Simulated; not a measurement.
# Ti2O2, r2SCAN: a self-consistent calculation at fixed positions

Program: an electronic-structure code (development build), plane waves with its own PAW datasets. The cell is a known structure type with other elements put in, at an estimated volume. It was generated, and needn't be a real material.

## Input

Lengths are in Å, energies in eV and positions fractional. Keys for the starting density, mixing and convergence are left out.

```yaml
crystal:
  lattice:
    - [0.0, 4.334452, 4.334452]
    - [2.167226, 0.0, 2.167226]
    - [2.167226, 2.167226, 0.0]
  atoms:
    - { symbol: Ti, position: [0.0, 0.0, 0.0], spin: 1.0 }
    - { symbol: Ti, position: [0.5, 0.0, 0.0], spin: 1.0 }
    - { symbol: O, position: [0.25, 0.5, 0.5], spin: 0.0 }
    - { symbol: O, position: [0.75, 0.5, 0.5], spin: 0.0 }
kpoints:
  mp_grid: { grid: [4, 7, 7], shift: [0.0, 0.5, 0.5] }
magnetization:
  spin_polarized: true
scf:
  occupations: { method: methfessel_paxton, width: 0.1169 }
hamiltonian:
  pseudopotentials: { kind: paw }
  xc: r2scan
basis:
  ecutwfc: 500
```

## Result

- Free energy: -6150.7631 eV per cell, -1537.6908 eV per atom (its zero depends on the PAW datasets)
- Energy extrapolated to zero smearing: -6150.7639 eV per cell
- Valence electrons: 36
- k-points at the start of the run: 99 (the crystal's symmetry wasn't imposed)
- Spin: collinear
- Total spin moment of the cell: about 0.0 μB

Electrons near each atom are the smooth valence density's integral over a sphere (radii in Å: Ti 1.40, O 0.95). The spheres may overlap, only waves up to 11 Å⁻¹ are summed, and the values aren't ionic charges. The spin moments are the program's own, from other spheres that don't overlap.

| Atom | Electrons | Spin moment, μB |
|---|---|---|
| Ti 1 | 11.27 | 0.89 |
| Ti 2 | 11.27 | -0.89 |
| O 3 | 5.80 | 0.00 |
| O 4 | 5.80 | 0.00 |

Long-wave Fourier components of the smooth valence density, as its integral over the cell times exp(-iG·r), in electrons:

| h k l | d, Å | Re | Im |
|---|---|---|---|
| 0 0 1 | 2.502 | 4.76 | 0.00 |
| 0 1 0 | 2.502 | 4.76 | 0.00 |
| 2 0 0 | 2.502 | 4.76 | 0.00 |
| 2 1 1 | 2.502 | 4.76 | 0.00 |
| 0 1 1 | 2.167 | 17.5 | 0.00 |
| 2 0 1 | 2.167 | 17.5 | 0.00 |
| 2 1 0 | 2.167 | 17.5 | 0.00 |
| 0 1 -1 | 1.532 | 10.1 | 0.00 |
| 2 0 -1 | 1.532 | 10.1 | 0.00 |
| 2 1 2 | 1.532 | 10.1 | 0.00 |
| 2 2 1 | 1.532 | 10.1 | 0.00 |
| 2 -1 0 | 1.532 | 10.1 | 0.00 |
| 4 1 1 | 1.532 | 10.1 | 0.00 |
| 0 1 2 | 1.307 | 1.72 | 0.00 |

This state isn't known to be the ground state.
